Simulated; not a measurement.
# Sc2Si2O7, PBE: a self-consistent calculation at fixed positions

Program: an electronic-structure code (development build), plane waves with its own PAW datasets. The cell is disordered. It was generated, and needn't be a real material.

## Input

Lengths are in Å, energies in eV and positions fractional. Keys for the starting density, mixing and convergence are left out.

```yaml
crystal:
  lattice:
    - [4.533341, 0.172605, 0.079999]
    - [0.141, 5.366807, 0.473434]
    - [0.098314, -0.947207, 5.656015]
  atoms:
    - { symbol: Sc, position: [0.920107, 0.281675, 0.725326] }
    - { symbol: Sc, position: [0.459278, 0.922571, 0.457704] }
    - { symbol: Si, position: [0.771192, 0.800008, 0.867716] }
    - { symbol: Si, position: [0.340986, 0.419488, 0.334932] }
    - { symbol: O, position: [0.956347, 0.244997, 0.205284] }
    - { symbol: O, position: [0.966945, 0.906678, 0.243974] }
    - { symbol: O, position: [0.760774, 0.558607, 0.229137] }
    - { symbol: O, position: [0.106715, 0.575974, 0.053009] }
    - { symbol: O, position: [0.237341, 0.861488, 0.864436] }
    - { symbol: O, position: [0.983956, 0.671925, 0.487396] }
    - { symbol: O, position: [0.309193, 0.154099, 0.037119] }
kpoints:
  mp_grid: { grid: [4, 4, 3], shift: [0.0, 0.0, 0.5] }
magnetization:
  spin_polarized: false
scf:
  occupations: { method: fermi_dirac, width: 0.0457 }
  lower_state_search: "off"
hamiltonian:
  pseudopotentials: { kind: paw }
  xc: pbe
basis:
  ecutwfc: 420
```

## Result

- Free energy: -9496.3142 eV per cell, -863.3013 eV per atom (its zero depends on the PAW datasets)
- Energy extrapolated to zero smearing: -9496.2939 eV per cell
- Valence electrons: 72
- k-points at the start of the run: 26
- Spin: not polarised

Electrons near each atom are the smooth valence density's integral over a sphere (radii in Å: Sc 1.40, Si 1.40, O 0.95). The spheres may overlap, only waves up to 11 Å⁻¹ are summed, and the values aren't ionic charges.

| Atom | Electrons |
|---|---|
| Sc 1 | 9.24 |
| Sc 2 | 9.32 |
| Si 3 | 2.97 |
| Si 4 | 3.24 |
| O 5 | 5.38 |
| O 6 | 5.40 |
| O 7 | 5.43 |
| O 8 | 5.45 |
| O 9 | 5.41 |
| O 10 | 5.47 |
| O 11 | 5.40 |

Long-wave Fourier components of the smooth valence density, as its integral over the cell times exp(-iG·r), in electrons:

| h k l | d, Å | Re | Im |
|---|---|---|---|
| 0 0 1 | 5.715 | 1.51 | -9.29 |
| 0 1 0 | 5.361 | 3.42 | 3.28 |
| 1 0 0 | 4.525 | 16.5 | -2.98 |
| 0 1 -1 | 4.075 | -5.77 | -7.76 |
| 0 1 1 | 3.764 | 0.78 | -3.36 |
| 1 0 1 | 3.607 | 7.62 | -8.36 |
| 1 1 0 | 3.580 | -7.01 | -10.3 |
| 1 0 -1 | 3.491 | 2.28 | -5.36 |
| 1 -1 0 | 3.348 | -11.0 | -4.63 |
| 1 1 -1 | 3.071 | -0.97 | -3.45 |
| 1 1 1 | 2.998 | 6.60 | 4.80 |
| 1 -1 1 | 2.987 | 0.16 | -10.4 |
| 0 0 2 | 2.858 | -2.03 | -0.43 |
| 1 -1 -1 | 2.799 | 8.47 | 5.61 |

This state isn't known to be the ground state.
